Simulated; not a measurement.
# Ir2LiHg5PbBi3, PBE: a self-consistent calculation at fixed positions

Program: an electronic-structure code (development build), plane waves with its own PAW datasets. The cell is a crystal's, with a point defect. It was generated, and needn't be a real material.

## Input

Lengths are in Å, energies in eV and positions fractional. Keys for the starting density, mixing and convergence are left out.

```yaml
crystal:
  lattice:
    - [3.263217, 5.622424, -0.005506]
    - [3.21389, -5.593924, 0.007786]
    - [2.202072, 0.018779, -7.660211]
  atoms:
    - { symbol: Ir, position: [0.347465, 0.667945, 0.000638] }
    - { symbol: Ir, position: [0.658871, 0.342384, 0.996195] }
    - { symbol: Li, position: [0.985102, 0.968797, 0.990807] }
    - { symbol: Hg, position: [0.377522, 0.405287, 0.820093] }
    - { symbol: Hg, position: [0.593297, 0.595591, 0.182162] }
    - { symbol: Hg, position: [0.737798, 0.082582, 0.83478] }
    - { symbol: Hg, position: [0.936647, 0.291929, 0.167416] }
    - { symbol: Hg, position: [0.261702, 0.93969, 0.160721] }
    - { symbol: Pb, position: [0.053769, 0.715334, 0.821114] }
    - { symbol: Bi, position: [0.820491, 0.162367, 0.494071] }
    - { symbol: Bi, position: [0.157624, 0.832439, 0.499405] }
    - { symbol: Bi, position: [0.504907, 0.503176, 0.496726] }
kpoints:
  mp_grid: { grid: [4, 4, 3], shift: [0.0, 0.0, 0.0] }
magnetization:
  spin_polarized: false
scf:
  occupations: { method: fermi_dirac }
  lower_state_search: "off"
hamiltonian:
  pseudopotentials: { kind: paw }
  xc: pbe
basis:
  ecutwfc: 420
```

## Result

- Free energy: -142226.5840 eV per cell, -11852.2153 eV per atom (its zero depends on the PAW datasets)
- Energy extrapolated to zero smearing: -142226.4970 eV per cell
- Valence electrons: 196
- k-points at the start of the run: 26
- Spin: not polarised

Electrons near each atom are the smooth valence density's integral over a sphere (radii in Å: Ir 1.40, Li 1.40, Hg 1.40, Pb 1.40, Bi 1.40). The spheres may overlap, only waves up to 11 Å⁻¹ are summed, and the values aren't ionic charges.

| Atom | Electrons |
|---|---|
| Ir 1 | 16.40 |
| Ir 2 | 16.42 |
| Li 3 | 3.22 |
| Hg 4 | 18.97 |
| Hg 5 | 19.05 |
| Hg 6 | 18.92 |
| Hg 7 | 18.92 |
| Hg 8 | 18.88 |
| Pb 9 | 12.46 |
| Bi 10 | 12.93 |
| Bi 11 | 13.02 |
| Bi 12 | 13.06 |

Long-wave Fourier components of the smooth valence density, as its integral over the cell times exp(-iG·r), in electrons:

| h k l | d, Å | Re | Im |
|---|---|---|---|
| 0 0 1 | 7.661 | 43.0 | -4.92 |
| 1 -1 0 | 5.608 | -9.26 | 4.76 |
| 1 0 0 | 5.461 | -16.6 | 2.18 |
| 0 1 0 | 5.425 | -16.7 | -6.17 |
| 1 0 1 | 5.068 | -13.7 | -2.82 |
| 0 1 1 | 5.032 | -5.83 | -2.86 |
| 1 -1 1 | 4.530 | -17.4 | 4.73 |
| 1 -1 -1 | 4.520 | -4.69 | 1.59 |
| 1 0 -1 | 4.010 | -11.2 | 2.04 |
| 0 1 -1 | 3.999 | -15.9 | -4.63 |
| 0 0 2 | 3.830 | 9.78 | -3.60 |
| 1 0 2 | 3.571 | -13.5 | -3.08 |
| 0 1 2 | 3.556 | 2.14 | 4.04 |
| 2 -1 0 | 3.216 | -60.4 | -5.61 |

This state isn't known to be the ground state.
